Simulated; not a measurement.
# O8Pt2S2, a composed functional: a self-consistent calculation at fixed positions

Program: an electronic-structure code (development build), plane waves with its own PAW datasets. The cell is a known structure type with other elements put in, at an estimated volume. It was generated, and needn't be a real material.

## Input

Lengths are in Å, energies in eV and positions fractional. Keys for the starting density, mixing and convergence are left out.

```yaml
crystal:
  lattice:
    - [4.621287, 0.0, 0.0]
    - [0.0, 4.656056, 0.0]
    - [0.0, 0.0, 6.35584]
  atoms:
    - { symbol: O, position: [0.7, 0.062, 0.0] }
    - { symbol: O, position: [0.3, 0.562, 0.5] }
    - { symbol: O, position: [0.363, 0.682, 0.0] }
    - { symbol: O, position: [0.637, 0.182, 0.5] }
    - { symbol: O, position: [0.812, 0.655, 0.19] }
    - { symbol: O, position: [0.812, 0.655, 0.81] }
    - { symbol: O, position: [0.188, 0.155, 0.69] }
    - { symbol: O, position: [0.188, 0.155, 0.31] }
    - { symbol: Pt, position: [0.172, 0.25, 0.0] }
    - { symbol: Pt, position: [0.828, 0.75, 0.5] }
    - { symbol: S, position: [0.674, 0.75, 0.0] }
    - { symbol: S, position: [0.326, 0.25, 0.5] }
kpoints:
  mp_grid: { grid: [4, 4, 3], shift: [0.5, 0.0, 0.0] }
magnetization:
  spin_polarized: false
scf:
  occupations: { method: fermi_dirac, width: 0.027 }
  lower_state_search: "off"
hamiltonian:
  pseudopotentials: { kind: paw }
  xc: { exchange: { rpw86: 0.18, slater: 0.82 }, correlation: lda }
basis:
  ecutwfc: 420
```

## Result

- Free energy: -30877.9847 eV per cell, -2573.1654 eV per atom (its zero depends on the PAW datasets)
- Energy extrapolated to zero smearing: -30877.9805 eV per cell
- Valence electrons: 96
- k-points at the start of the run: 12
- Spin: not polarised

Electrons near each atom are the smooth valence density's integral over a sphere (radii in Å: O 0.95, Pt 1.40, S 1.32). The spheres may overlap, only waves up to 11 Å⁻¹ are summed, and the values aren't ionic charges.

| Atom | Electrons |
|---|---|
| O 1 | 5.92 |
| O 2 | 5.92 |
| O 3 | 5.91 |
| O 4 | 5.91 |
| O 5 | 6.02 |
| O 6 | 6.02 |
| O 7 | 6.02 |
| O 8 | 6.02 |
| Pt 9 | 16.82 |
| Pt 10 | 16.82 |
| S 11 | 10.73 |
| S 12 | 10.73 |

Long-wave Fourier components of the smooth valence density, as its integral over the cell times exp(-iG·r), in electrons:

| h k l | d, Å | Re | Im |
|---|---|---|---|
| 1 0 0 | 4.621 | 7.69 | 0.00 |
| 0 1 1 | 3.756 | 1.01 | -7.98 |
| 0 1 -1 | 3.756 | 1.01 | -7.98 |
| 1 0 1 | 3.738 | 0.00 | -8.29 |
| 1 0 -1 | 3.738 | 0.00 | -8.29 |
| 1 1 0 | 3.280 | -29.3 | 1.44 |
| 1 -1 0 | 3.280 | 29.3 | 1.44 |
| 0 0 2 | 3.178 | 32.6 | 0.00 |
| 1 1 1 | 2.915 | -1.68 | -13.9 |
| 1 1 -1 | 2.915 | -1.68 | -13.9 |
| 1 -1 1 | 2.915 | -1.68 | 13.9 |
| 1 -1 -1 | 2.915 | -1.68 | 13.9 |
| 1 0 2 | 2.619 | -4.85 | 0.00 |
| 1 0 -2 | 2.619 | -4.85 | 0.00 |

This state isn't known to be the ground state.
